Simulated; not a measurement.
# SPb, r2SCAN: a self-consistent calculation at fixed positions

Program: an electronic-structure code (development build), plane waves with its own PAW datasets. The cell is a known structure type with other elements put in, at an estimated volume. It was generated, and needn't be a real material.

## Input

Lengths are in Å, energies in eV and positions fractional. Keys for the starting density, mixing and convergence are left out.

```yaml
crystal:
  lattice:
    - [0.0, 3.070044, 3.070044]
    - [3.070044, 0.0, 3.070044]
    - [3.070044, 3.070044, 0.0]
  atoms:
    - { symbol: S, position: [0.25, 0.25, 0.25] }
    - { symbol: Pb, position: [0.0, 0.0, 0.0] }
kpoints:
  mp_grid: { grid: [5, 5, 5], shift: [0.0, 0.0, 0.0] }
magnetization:
  spin_polarized: false
scf:
  occupations: { method: fermi_dirac }
  lower_state_search: "off"
hamiltonian:
  pseudopotentials: { kind: paw }
  xc: r2scan
basis:
  ecutwfc: 500
```

## Result

- Free energy: -12827.0327 eV per cell, -6413.5164 eV per atom (its zero depends on the PAW datasets)
- Energy extrapolated to zero smearing: -12827.0290 eV per cell
- Valence electrons: 20
- k-points at the start of the run: 10
- Spin: not polarised

Electrons near each atom are the smooth valence density's integral over a sphere (radii in Å: S 1.32, Pb 1.40). The spheres may overlap, only waves up to 11 Å⁻¹ are summed, and the values aren't ionic charges.

| Atom | Electrons |
|---|---|
| S 1 | 5.42 |
| Pb 2 | 12.03 |

Long-wave Fourier components of the smooth valence density, as its integral over the cell times exp(-iG·r), in electrons:

| h k l | d, Å | Re | Im |
|---|---|---|---|
| 0 0 1 | 3.545 | 8.68 | -3.46 |
| 0 1 0 | 3.545 | 8.68 | -3.46 |
| 1 0 0 | 3.545 | 8.68 | -3.46 |
| 1 1 1 | 3.545 | 8.68 | 3.46 |
| 0 1 1 | 3.070 | 4.93 | 0.00 |
| 1 0 1 | 3.070 | 4.93 | 0.00 |
| 1 1 0 | 3.070 | 4.93 | 0.00 |
| 0 1 -1 | 2.171 | 6.08 | 0.00 |
| 1 0 -1 | 2.171 | 6.08 | 0.00 |
| 1 1 2 | 2.171 | 6.08 | 0.00 |
| 1 2 1 | 2.171 | 6.08 | 0.00 |
| 1 -1 0 | 2.171 | 6.08 | 0.00 |
| 2 1 1 | 2.171 | 6.08 | 0.00 |
| 0 1 2 | 1.851 | 3.71 | 0.49 |

This state isn't known to be the ground state.
